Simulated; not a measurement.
# VTe4Ag2Cs2, PBE +U: a self-consistent calculation at fixed positions

Program: an electronic-structure code (development build), plane waves with its own PAW datasets. The cell is a known structure type with other elements put in, at an estimated volume. It was generated, and needn't be a real material.

## Input

Lengths are in Å, energies in eV and positions fractional. Keys for the starting density, mixing and convergence are left out.

```yaml
crystal:
  lattice:
    - [6.40097562, 0.0, 0.0]
    - [3.20048781, -7.45731355, 0.0]
    - [0.0, 0.0, -6.41081131]
  atoms:
    - { symbol: V, position: [0.0, 0.0, 0.0] }
    - { symbol: Te, position: [0.13618, 0.21242, 0.24098] }
    - { symbol: Te, position: [0.86382, 0.78758, 0.24098] }
    - { symbol: Te, position: [0.3486, 0.78758, 0.75902] }
    - { symbol: Te, position: [0.6514, 0.21242, 0.75902] }
    - { symbol: Ag, position: [0.0, 0.0, 0.5] }
    - { symbol: Ag, position: [0.5, 0.0, 0.0] }
    - { symbol: Cs, position: [0.5, 0.5, 0.2603] }
    - { symbol: Cs, position: [0.0, 0.5, 0.7397] }
kpoints:
  mp_grid: { grid: [3, 3, 3], shift: [0.0, 0.0, 0.5] }
magnetization:
  spin_polarized: false
scf:
  occupations: { method: fermi_dirac }
hamiltonian:
  pseudopotentials: { kind: paw }
  xc: pbe
  hubbard:
    projectors: all-electron-ortho-atomic
    sites: [{ species: V, l: d, u_eff: 2.56 }]
basis:
  ecutwfc: 420
```

## Result

- Free energy: -57356.5588 eV per cell, -6372.9510 eV per atom (its zero depends on the PAW datasets)
- Energy extrapolated to zero smearing: -57356.4776 eV per cell
- Valence electrons: 133
- k-points at the start of the run: 8
- Spin: not polarised

Electrons near each atom are the smooth valence density's integral over a sphere (radii in Å: V 1.40, Te 1.40, Ag 1.40, Cs 1.40). The spheres may overlap, only waves up to 11 Å⁻¹ are summed, and the values aren't ionic charges.

| Atom | Electrons |
|---|---|
| V 1 | 11.87 |
| Te 2 | 14.16 |
| Te 3 | 14.16 |
| Te 4 | 14.16 |
| Te 5 | 14.16 |
| Ag 6 | 18.09 |
| Ag 7 | 18.10 |
| Cs 8 | 6.69 |
| Cs 9 | 6.69 |

Eigenvalues of the Hubbard occupation matrices (for one spin):

- V 1 3d: 0.18 0.34 0.35 0.44 0.59

Long-wave Fourier components of the smooth valence density, as its integral over the cell times exp(-iG·r), in electrons:

| h k l | d, Å | Re | Im |
|---|---|---|---|
| 0 1 0 | 7.457 | 46.2 | 0.00 |
| 0 0 1 | 6.411 | 13.8 | 0.00 |
| 1 0 0 | 5.882 | 13.3 | 0.00 |
| 1 1 0 | 5.882 | 13.3 | 0.00 |
| 0 1 1 | 4.861 | 11.9 | 0.00 |
| 0 1 -1 | 4.861 | 11.9 | 0.00 |
| 1 0 1 | 4.334 | -20.5 | -19.8 |
| 1 0 -1 | 4.334 | -20.5 | 19.8 |
| 1 1 1 | 4.334 | -20.5 | 19.8 |
| 1 1 -1 | 4.334 | -20.5 | -19.8 |
| 1 2 0 | 3.926 | 8.61 | 0.00 |
| 1 -1 0 | 3.926 | 8.61 | 0.00 |
| 0 2 0 | 3.729 | 7.17 | 0.00 |
| 1 2 1 | 3.348 | -18.3 | 44.4 |

This state isn't known to be the ground state.
